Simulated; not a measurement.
# Zr2In8Eu2, a composed functional: a self-consistent calculation at fixed positions

Program: an electronic-structure code (development build), plane waves with its own PAW datasets. The cell is a known structure type with other elements put in, at an estimated volume. It was generated, and needn't be a real material.

## Input

Lengths are in Å, energies in eV and positions fractional. Keys for the starting density, mixing and convergence are left out.

```yaml
crystal:
  lattice:
    - [4.605561, 0.0, 0.0]
    - [2.30278, -8.679632, 0.0]
    - [0.0, 0.0, -7.557712]
  atoms:
    - { symbol: Zr, position: [0.763, 0.474, 0.75] }
    - { symbol: Zr, position: [0.237, 0.526, 0.25] }
    - { symbol: In, position: [0.311, 0.378, 0.945] }
    - { symbol: In, position: [0.689, 0.622, 0.445] }
    - { symbol: In, position: [0.689, 0.622, 0.055] }
    - { symbol: In, position: [0.311, 0.378, 0.555] }
    - { symbol: In, position: [0.933, 0.134, 0.75] }
    - { symbol: In, position: [0.067, 0.866, 0.25] }
    - { symbol: Eu, position: [0.119, 0.762, 0.75] }
    - { symbol: Eu, position: [0.881, 0.238, 0.25] }
    - { symbol: In, position: [0.5, 0.0, 0.0] }
    - { symbol: In, position: [0.5, 0.0, 0.5] }
kpoints:
  mp_grid: { grid: [4, 2, 3], shift: [0.0, 0.0, 0.5] }
magnetization:
  spin_polarized: false
scf:
  occupations: { method: fermi_dirac }
  lower_state_search: "off"
hamiltonian:
  pseudopotentials: { kind: paw }
  xc:
    exchange: { pbe: { weight: 1.0, kappa: 1.078, mu: 0.1929 } }
    correlation: lda
basis:
  ecutwfc: 420
```

## Result

- Free energy: -71118.7565 eV per cell, -5926.5630 eV per atom (its zero depends on the PAW datasets)
- Energy extrapolated to zero smearing: -71118.1350 eV per cell
- Valence electrons: 162
- k-points at the start of the run: 12
- Spin: not polarised

Electrons near each atom are the smooth valence density's integral over a sphere (radii in Å: Zr 1.40, In 1.40, Eu 1.40). The spheres may overlap, only waves up to 11 Å⁻¹ are summed, and the values aren't ionic charges.

| Atom | Electrons |
|---|---|
| Zr 1 | 10.34 |
| Zr 2 | 10.34 |
| In 3 | 11.75 |
| In 4 | 11.75 |
| In 5 | 11.75 |
| In 6 | 11.75 |
| In 7 | 11.51 |
| In 8 | 11.51 |
| Eu 9 | 14.77 |
| Eu 10 | 14.77 |
| In 11 | 11.43 |
| In 12 | 11.43 |

Long-wave Fourier components of the smooth valence density, as its integral over the cell times exp(-iG·r), in electrons:

| h k l | d, Å | Re | Im |
|---|---|---|---|
| 0 1 0 | 8.680 | -13.8 | 0.00 |
| 0 1 1 | 5.700 | 1.69 | 0.00 |
| 0 1 -1 | 5.700 | -1.69 | 0.00 |
| 1 0 0 | 4.452 | 3.45 | 0.00 |
| 1 1 0 | 4.452 | 3.44 | 0.00 |
| 0 2 0 | 4.340 | 9.91 | 0.00 |
| 1 0 1 | 3.836 | 4.50 | 0.00 |
| 1 0 -1 | 3.836 | -4.50 | 0.00 |
| 1 1 1 | 3.836 | -4.50 | 0.00 |
| 1 1 -1 | 3.836 | 4.50 | 0.00 |
| 0 0 2 | 3.779 | -10.3 | 0.00 |
| 0 2 1 | 3.764 | -2.54 | 0.00 |
| 0 2 -1 | 3.764 | 2.54 | 0.00 |
| 1 -1 0 | 3.603 | 2.55 | 0.00 |

A later search on this cell and these settings reached a state 5.4 meV per atom lower, so the state above isn't the ground state.
